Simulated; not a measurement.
# CeO3V, r2SCAN: a self-consistent calculation at fixed positions

Program: an electronic-structure code (development build), plane waves with its own PAW datasets. The cell is strained, with displaced atoms. It was generated, and needn't be a real material.

## Input

Lengths are in Å, energies in eV and positions fractional. Keys for the starting density, mixing and convergence are left out.

```yaml
crystal:
  lattice:
    - [3.797482, -0.001171, 0.011801]
    - [-0.001171, 3.797054, 0.002132]
    - [0.011801, 0.002132, 3.778809]
  atoms:
    - { symbol: Ce, position: [0.045104, 0.017381, 0.999467] }
    - { symbol: O, position: [0.503276, 0.514565, 0.044243] }
    - { symbol: O, position: [0.027585, 0.515196, 0.466536] }
    - { symbol: O, position: [0.502592, 0.010655, 0.524897] }
    - { symbol: V, position: [0.470229, 0.469143, 0.545849] }
kpoints:
  mp_grid: { grid: [5, 5, 5], shift: [0.5, 0.0, 0.5] }
magnetization:
  spin_polarized: false
scf:
  occupations: { method: fermi_dirac }
  lower_state_search: "off"
hamiltonian:
  pseudopotentials: { kind: paw }
  xc: r2scan
basis:
  ecutwfc: 500
```

## Result

- Free energy: -11218.7318 eV per cell, -2243.7464 eV per atom (its zero depends on the PAW datasets)
- Energy extrapolated to zero smearing: -11218.6177 eV per cell
- Valence electrons: 43
- k-points at the start of the run: 63
- Spin: not polarised

Electrons near each atom are the smooth valence density's integral over a sphere (radii in Å: Ce 1.40, O 0.95, V 1.40). The spheres may overlap, only waves up to 11 Å⁻¹ are summed, and the values aren't ionic charges.

| Atom | Electrons |
|---|---|
| Ce 1 | 9.35 |
| O 2 | 5.83 |
| O 3 | 5.86 |
| O 4 | 5.86 |
| V 5 | 14.32 |

Long-wave Fourier components of the smooth valence density, as the integral over the cell of the density times exp(-iG·r), in electrons:

| h k l | d, Å | Re | Im |
|---|---|---|---|
| 1 0 0 | 3.797 | -8.45 | -4.31 |
| 0 1 0 | 3.797 | -8.12 | -1.96 |
| 0 0 1 | 3.779 | -7.87 | 1.11 |
| 1 0 1 | 2.687 | 7.21 | -1.46 |
| 1 -1 0 | 2.686 | 7.21 | -0.30 |
| 1 1 0 | 2.684 | 6.46 | 2.40 |
| 0 1 1 | 2.680 | 7.52 | 1.82 |
| 0 1 -1 | 2.677 | 6.13 | 0.69 |
| 1 0 -1 | 2.670 | 6.49 | 3.50 |
| 1 1 1 | 2.194 | 5.73 | -3.82 |
| 1 -1 1 | 2.193 | 6.35 | 0.89 |
| 1 -1 -1 | 2.186 | 6.00 | -1.27 |
| 1 1 -1 | 2.183 | 6.98 | -5.56 |
| 2 0 0 | 1.899 | 14.3 | 0.15 |

This state isn't known to be the ground state. Spin polarisation was switched off, and a magnetic state may lie much lower.
